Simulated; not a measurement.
# CaZnC2O6, r2SCAN: a self-consistent calculation at fixed positions

Program: an electronic-structure code (development build), plane waves with its own PAW datasets. The cell is a known structure type with other elements put in, at an estimated volume. It was generated, and needn't be a real material.

## Input

Lengths are in Å, energies in eV and positions fractional. Keys for the starting density, mixing and convergence are left out.

```yaml
crystal:
  lattice:
    - [4.792122, 0.0, 0.0]
    - [-2.396061, 4.1501, 0.0]
    - [-2.396061, 1.383363, 5.315601]
  atoms:
    - { symbol: Ca, position: [0.0, 0.0, 0.0] }
    - { symbol: Zn, position: [0.5, 0.5, 0.5] }
    - { symbol: C, position: [0.7577, 0.2423, 0.2731] }
    - { symbol: C, position: [0.2423, 0.7577, 0.7269] }
    - { symbol: O, position: [0.0389, 0.279, 0.268] }
    - { symbol: O, position: [0.721, 0.4919, 0.268] }
    - { symbol: O, position: [0.5081, 0.9611, 0.268] }
    - { symbol: O, position: [0.9611, 0.721, 0.732] }
    - { symbol: O, position: [0.279, 0.5081, 0.732] }
    - { symbol: O, position: [0.4919, 0.0389, 0.732] }
kpoints:
  mp_grid: { grid: [5, 5, 4], shift: [0.5, 0.5, 0.0] }
magnetization:
  spin_polarized: false
scf:
  occupations: { method: fermi_dirac, width: 0.016 }
  lower_state_search: "off"
hamiltonian:
  pseudopotentials: { kind: paw }
  xc: r2scan
basis:
  ecutwfc: 500
```

## Result

- Free energy: -9066.5883 eV per cell, -906.6588 eV per atom (its zero depends on the PAW datasets)
- Energy extrapolated to zero smearing: -9066.5883 eV per cell
- Valence electrons: 66
- k-points at the start of the run: 51
- Spin: not polarised

Electrons near each atom are the smooth valence density's integral over a sphere (radii in Å: Ca 1.40, Zn 1.40, C 1.06, O 0.95). The spheres may overlap, only waves up to 11 Å⁻¹ are summed, and the values aren't ionic charges.

| Atom | Electrons |
|---|---|
| Ca 1 | 8.49 |
| Zn 2 | 11.54 |
| C 3 | 6.03 |
| C 4 | 6.03 |
| O 5 | 6.03 |
| O 6 | 6.03 |
| O 7 | 6.03 |
| O 8 | 6.03 |
| O 9 | 6.03 |
| O 10 | 6.03 |

Long-wave Fourier components of the smooth valence density, as its integral over the cell times exp(-iG·r), in electrons:

| h k l | d, Å | Re | Im |
|---|---|---|---|
| 0 0 1 | 5.316 | -7.15 | 0.00 |
| 0 1 0 | 4.016 | -4.55 | 0.00 |
| 1 0 0 | 4.016 | -4.55 | 0.00 |
| 1 -1 -1 | 4.016 | -4.55 | 0.00 |
| 1 -1 0 | 3.681 | 3.34 | 0.00 |
| 0 1 1 | 3.681 | 3.34 | 0.00 |
| 1 0 -1 | 3.681 | 3.34 | 0.00 |
| 0 1 -1 | 2.875 | 24.4 | 0.00 |
| 1 0 1 | 2.875 | 24.4 | 0.00 |
| 1 -1 -2 | 2.875 | 24.4 | 0.00 |
| 0 0 2 | 2.658 | -14.7 | 0.00 |
| 1 -1 1 | 2.529 | 0.92 | 0.00 |
| 0 1 2 | 2.529 | 0.92 | 0.00 |
| 1 0 -2 | 2.529 | 0.92 | 0.00 |

This state isn't known to be the ground state.
